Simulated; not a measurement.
# Au2CaGa2, a composed functional: a self-consistent calculation at fixed positions

Program: an electronic-structure code (development build), plane waves with its own PAW datasets. The cell is a known structure type with other elements put in, at an estimated volume. It was generated, and needn't be a real material.

## Input

Lengths are in Å, energies in eV and positions fractional. Keys for the starting density, mixing and convergence are left out.

```yaml
crystal:
  lattice:
    - [2.10011, 3.637497, 0.0]
    - [-2.10011, 3.637497, 0.0]
    - [0.0, 0.0, 6.904782]
  atoms:
    - { symbol: Au, position: [0.3333, 0.3334, 0.6369] }
    - { symbol: Au, position: [0.6667, 0.6666, 0.3631] }
    - { symbol: Ca, position: [0.0, 0.0, 0.0] }
    - { symbol: Ga, position: [0.3333, 0.3334, 0.2405] }
    - { symbol: Ga, position: [0.6667, 0.6666, 0.7595] }
kpoints:
  mp_grid: { grid: [3, 3, 2], shift: [0, 0, 0] }
magnetization:
  spin_polarized: false
scf:
  occupations: { method: fermi_dirac }
hamiltonian:
  pseudopotentials: { kind: paw }
  xc: { preset: r2scan0, exx: 0.093 }
basis:
  ecutwfc: 500
```

## Result

The hybrid ran on the mesh above. Its free energy and density were then corrected to a 5×5×3 mesh, by adding the change that an r2SCAN run showed between the two meshes.

- Free energy: -35727.6963 eV per cell, -7145.5393 eV per atom (its zero depends on the PAW datasets)
- Valence electrons: 74
- k-points at the start of the run: 8
- Spin: not polarised

Electrons near each atom are the smooth valence density's integral over a sphere (radii in Å: Au 1.40, Ca 1.40, Ga 1.40). The spheres may overlap, only waves up to 11 Å⁻¹ are summed, and the values aren't ionic charges.

| Atom | Electrons |
|---|---|
| Au 1 | 17.96 |
| Au 2 | 17.96 |
| Ca 3 | 8.43 |
| Ga 4 | 12.18 |
| Ga 5 | 12.18 |

Long-wave Fourier components of the smooth valence density, as its integral over the cell times exp(-iG·r), in electrons:

| h k l | d, Å | Re | Im |
|---|---|---|---|
| 0 0 1 | 6.905 | -12.4 | 0.00 |
| 0 1 0 | 3.638 | -17.1 | 0.00 |
| 1 1 0 | 3.638 | -17.1 | 0.00 |
| 1 0 0 | 3.638 | -17.1 | 0.00 |
| 0 0 2 | 3.452 | -17.0 | 0.00 |
| 0 1 1 | 3.218 | 13.4 | 0.00 |
| 0 1 -1 | 3.218 | 13.2 | 0.00 |
| 1 1 1 | 3.218 | 13.2 | 0.00 |
| 1 1 -1 | 3.218 | 13.4 | 0.00 |
| 1 0 1 | 3.218 | 13.4 | 0.00 |
| 1 0 -1 | 3.218 | 13.2 | 0.00 |
| 0 1 2 | 2.504 | -4.02 | 0.00 |
| 0 1 -2 | 2.504 | 32.7 | 0.00 |
| 1 1 2 | 2.504 | 32.7 | 0.00 |

This state isn't known to be the ground state.
